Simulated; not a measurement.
# O6Cr2, r2SCANh: a self-consistent calculation at fixed positions

Program: an electronic-structure code (development build), plane waves with its own PAW datasets. The cell is strained, with displaced atoms. It was generated, and needn't be a real material.

## Input

Lengths are in Å, energies in eV and positions fractional. Keys for the starting density, mixing and convergence are left out.

```yaml
crystal:
  lattice:
    - [2.42695468, 4.37344809, -0.03930278]
    - [2.40055615, -4.35867392, 0.02004653]
    - [0.02309222, 0.03983208, -5.67659756]
  atoms:
    - { symbol: O, position: [0.13544157, 0.44191661, 0.75308929] }
    - { symbol: O, position: [0.45428341, 0.14041298, 0.24314676] }
    - { symbol: Cr, position: [0.89854344, 0.09931937, 0.74767772] }
    - { symbol: Cr, position: [0.09300234, 0.89932141, 0.23509022] }
    - { symbol: O, position: [0.87120048, 0.87253529, 0.99874877] }
    - { symbol: O, position: [0.87306541, 0.87508922, 0.50668424] }
    - { symbol: O, position: [0.66354367, 0.21293361, 0.74555368] }
    - { symbol: O, position: [0.19861256, 0.65335274, 0.25204777] }
kpoints:
  mp_grid: { grid: [3, 3, 2], shift: [0, 0, 0] }
magnetization:
  spin_polarized: false
scf:
  occupations: { method: fermi_dirac, width: 0.0334 }
hamiltonian:
  pseudopotentials: { kind: paw }
  xc: r2scanh
basis:
  ecutwfc: 500
```

## Result

The hybrid ran on the mesh above. Its free energy and density were then corrected to a 4×4×3 mesh, by adding the change that an r2SCAN run showed between the two meshes.

- Free energy: -10167.2437 eV per cell, -1270.9055 eV per atom (its zero depends on the PAW datasets)
- Valence electrons: 64
- k-points at the start of the run: 10
- Spin: not polarised

Electrons near each atom are the smooth valence density's integral over a sphere (radii in Å: O 0.95, Cr 1.40). The spheres may overlap, only waves up to 11 Å⁻¹ are summed, and the values aren't ionic charges.

| Atom | Electrons |
|---|---|
| O 1 | 5.89 |
| O 2 | 5.72 |
| Cr 3 | 17.26 |
| Cr 4 | 16.58 |
| O 5 | 5.79 |
| O 6 | 5.75 |
| O 7 | 5.74 |
| O 8 | 5.69 |

Long-wave Fourier components of the smooth valence density, as the integral over the cell of the density times exp(-iG·r), in electrons:

| h k l | d, Å | Re | Im |
|---|---|---|---|
| 0 0 1 | 5.676 | 1.04 | 0.34 |
| 1 -1 0 | 4.366 | 3.78 | 0.21 |
| 1 0 0 | 4.235 | 22.3 | 2.18 |
| 0 1 0 | 4.214 | 21.5 | 0.88 |
| 1 -1 1 | 3.484 | -24.4 | -1.04 |
| 1 -1 -1 | 3.438 | 25.0 | -1.19 |
| 1 0 1 | 3.417 | -17.3 | 2.91 |
| 0 1 1 | 3.384 | 18.4 | -2.81 |
| 0 1 -1 | 3.383 | -17.3 | 3.92 |
| 1 0 -1 | 3.373 | 18.2 | -4.35 |
| 0 0 2 | 2.838 | -25.8 | -2.55 |
| 2 -1 0 | 2.499 | 5.72 | 13.8 |
| 1 -2 0 | 2.486 | 5.59 | -14.0 |
| 1 1 0 | 2.414 | 13.9 | 17.3 |

This state isn't known to be the ground state. Spin polarisation was switched off, and a magnetic state may lie much lower.
